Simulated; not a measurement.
# Ge2O8Cd2Li4, a composed functional: a self-consistent calculation at fixed positions

Program: an electronic-structure code (development build), plane waves with its own PAW datasets. The cell matches entry 1530192 of the Crystallography Open Database, at 0.990 times its volume per atom.

## Input

Lengths are in Å, energies in eV and positions fractional. Keys for the starting density, mixing and convergence are left out.

```yaml
crystal:
  lattice:
    - [6.617938, 0.0, 0.0]
    - [0.0, 5.451826, 0.0]
    - [0.0, 0.0, 5.112955]
  atoms:
    - { symbol: Ge, position: [0.5, 0.187, 0.001] }
    - { symbol: Ge, position: [0.0, 0.813, 0.501] }
    - { symbol: O, position: [0.5, 0.194, 0.38] }
    - { symbol: O, position: [0.0, 0.806, 0.88] }
    - { symbol: O, position: [0.286, 0.34, 0.893] }
    - { symbol: O, position: [0.214, 0.66, 0.393] }
    - { symbol: O, position: [0.714, 0.34, 0.893] }
    - { symbol: O, position: [0.786, 0.66, 0.393] }
    - { symbol: Cd, position: [0.0, 0.179, 0.0] }
    - { symbol: Cd, position: [0.5, 0.821, 0.5] }
    - { symbol: Li, position: [0.259, 0.333, 0.51] }
    - { symbol: Li, position: [0.241, 0.667, 0.01] }
    - { symbol: Li, position: [0.741, 0.333, 0.51] }
    - { symbol: Li, position: [0.759, 0.667, 0.01] }
    - { symbol: O, position: [0.0, 0.16, 0.441] }
    - { symbol: O, position: [0.5, 0.84, 0.941] }
kpoints:
  mp_grid: { grid: [3, 4, 4], shift: [0.0, 0.5, 0.5] }
magnetization:
  spin_polarized: false
scf:
  occupations: { method: methfessel_paxton, width: 0.0549 }
  lower_state_search: "off"
hamiltonian:
  pseudopotentials: { kind: paw }
  xc: { exchange: r2scan, correlation: pbesol }
basis:
  ecutwfc: 500
```

## Result

- Free energy: -30561.7780 eV per cell, -1910.1111 eV per atom (its zero depends on the PAW datasets)
- Energy extrapolated to zero smearing: -30561.7780 eV per cell
- Valence electrons: 128
- k-points at the start of the run: 8
- Spin: not polarised

Electrons near each atom are the smooth valence density's integral over a sphere (radii in Å: Ge 1.40, O 0.95, Cd 1.40, Li 1.40). The spheres may overlap, only waves up to 11 Å⁻¹ are summed, and the values aren't ionic charges.

| Atom | Electrons |
|---|---|
| Ge 1 | 14.38 |
| Ge 2 | 14.38 |
| O 3 | 5.74 |
| O 4 | 5.74 |
| O 5 | 5.82 |
| O 6 | 5.82 |
| O 7 | 5.82 |
| O 8 | 5.82 |
| Cd 9 | 18.83 |
| Cd 10 | 18.83 |
| Li 11 | 3.88 |
| Li 12 | 3.88 |
| Li 13 | 3.88 |
| Li 14 | 3.88 |
| O 15 | 5.68 |
| O 16 | 5.68 |

Long-wave Fourier components of the smooth valence density, as its integral over the cell times exp(-iG·r), in electrons:

| h k l | d, Å | Re | Im |
|---|---|---|---|
| 0 1 0 | 5.452 | 17.2 | 0.00 |
| 1 1 0 | 4.208 | 0.00 | -2.99 |
| 1 -1 0 | 4.208 | 0.00 | 2.99 |
| 1 0 1 | 4.046 | 4.41 | 0.59 |
| 1 0 -1 | 4.046 | 4.41 | -0.59 |
| 0 1 1 | 3.729 | 1.33 | -37.8 |
| 0 1 -1 | 3.729 | -1.33 | -37.8 |
| 2 0 0 | 3.309 | 42.3 | 0.00 |
| 1 1 1 | 3.249 | 3.81 | 1.97 |
| 1 1 -1 | 3.249 | 3.81 | -1.97 |
| 1 -1 1 | 3.249 | 3.81 | 1.97 |
| 1 -1 -1 | 3.249 | 3.81 | -1.97 |
| 2 1 0 | 2.829 | 38.2 | 0.00 |
| 2 -1 0 | 2.829 | 38.2 | 0.00 |

This state isn't known to be the ground state.
